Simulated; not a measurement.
# Se2CeRb, PBE: a self-consistent calculation at fixed positions

Program: an electronic-structure code (development build), plane waves with its own PAW datasets. The cell is strained, with displaced atoms. It was generated, and needn't be a real material.

## Input

Lengths are in Å, energies in eV and positions fractional. Keys for the starting density, mixing and convergence are left out.

```yaml
crystal:
  lattice:
    - [2.198126, 3.909291, -0.060971]
    - [-2.179194, 3.898361, -0.085238]
    - [-2.141889, 1.144089, 8.050157]
  atoms:
    - { symbol: Se, position: [0.324684, 0.521256, 0.708839] }
    - { symbol: Se, position: [0.707165, 0.519847, 0.238203] }
    - { symbol: Ce, position: [0.450435, 0.044709, 0.479235] }
    - { symbol: Rb, position: [0.918287, 0.118196, 0.018747] }
kpoints:
  mp_grid: { grid: [5, 5, 3], shift: [0.0, 0.5, 0.5] }
magnetization:
  spin_polarized: false
scf:
  occupations: { method: gaussian, width: 0.1683 }
  lower_state_search: "off"
hamiltonian:
  pseudopotentials: { kind: paw }
  xc: pbe
basis:
  ecutwfc: 420
```

## Result

- Free energy: -20786.3510 eV per cell, -5196.5877 eV per atom (its zero depends on the PAW datasets)
- Energy extrapolated to zero smearing: -20786.2524 eV per cell
- Valence electrons: 53
- k-points at the start of the run: 38
- Spin: not polarised

Electrons near each atom are the smooth valence density's integral over a sphere (radii in Å: Se 1.40, Ce 1.40, Rb 1.40). The spheres may overlap, only waves up to 11 Å⁻¹ are summed, and the values aren't ionic charges.

| Atom | Electrons |
|---|---|
| Se 1 | 15.00 |
| Se 2 | 15.07 |
| Ce 3 | 9.19 |
| Rb 4 | 7.55 |

Long-wave Fourier components of the smooth valence density, as its integral over the cell times exp(-iG·r), in electrons:

| h k l | d, Å | Re | Im |
|---|---|---|---|
| 0 0 1 | 8.082 | -5.06 | -2.70 |
| 0 0 2 | 4.041 | -12.0 | -7.85 |
| 1 1 0 | 3.875 | 7.94 | -3.57 |
| 1 0 0 | 3.774 | -10.3 | 1.61 |
| 0 1 1 | 3.747 | -0.41 | -2.98 |
| 1 1 1 | 3.674 | -12.7 | 0.70 |
| 0 1 0 | 3.663 | -14.7 | -2.02 |
| 1 0 -1 | 3.658 | -11.1 | 9.97 |
| 1 1 -1 | 3.338 | 29.3 | -9.12 |
| 1 0 1 | 3.223 | 30.9 | 5.43 |
| 0 1 2 | 3.185 | 29.4 | 0.74 |
| 0 1 -1 | 3.037 | 1.23 | -1.26 |
| 1 0 -2 | 3.017 | 8.92 | -2.28 |
| 1 1 2 | 2.986 | -4.65 | -3.58 |

This state isn't known to be the ground state.
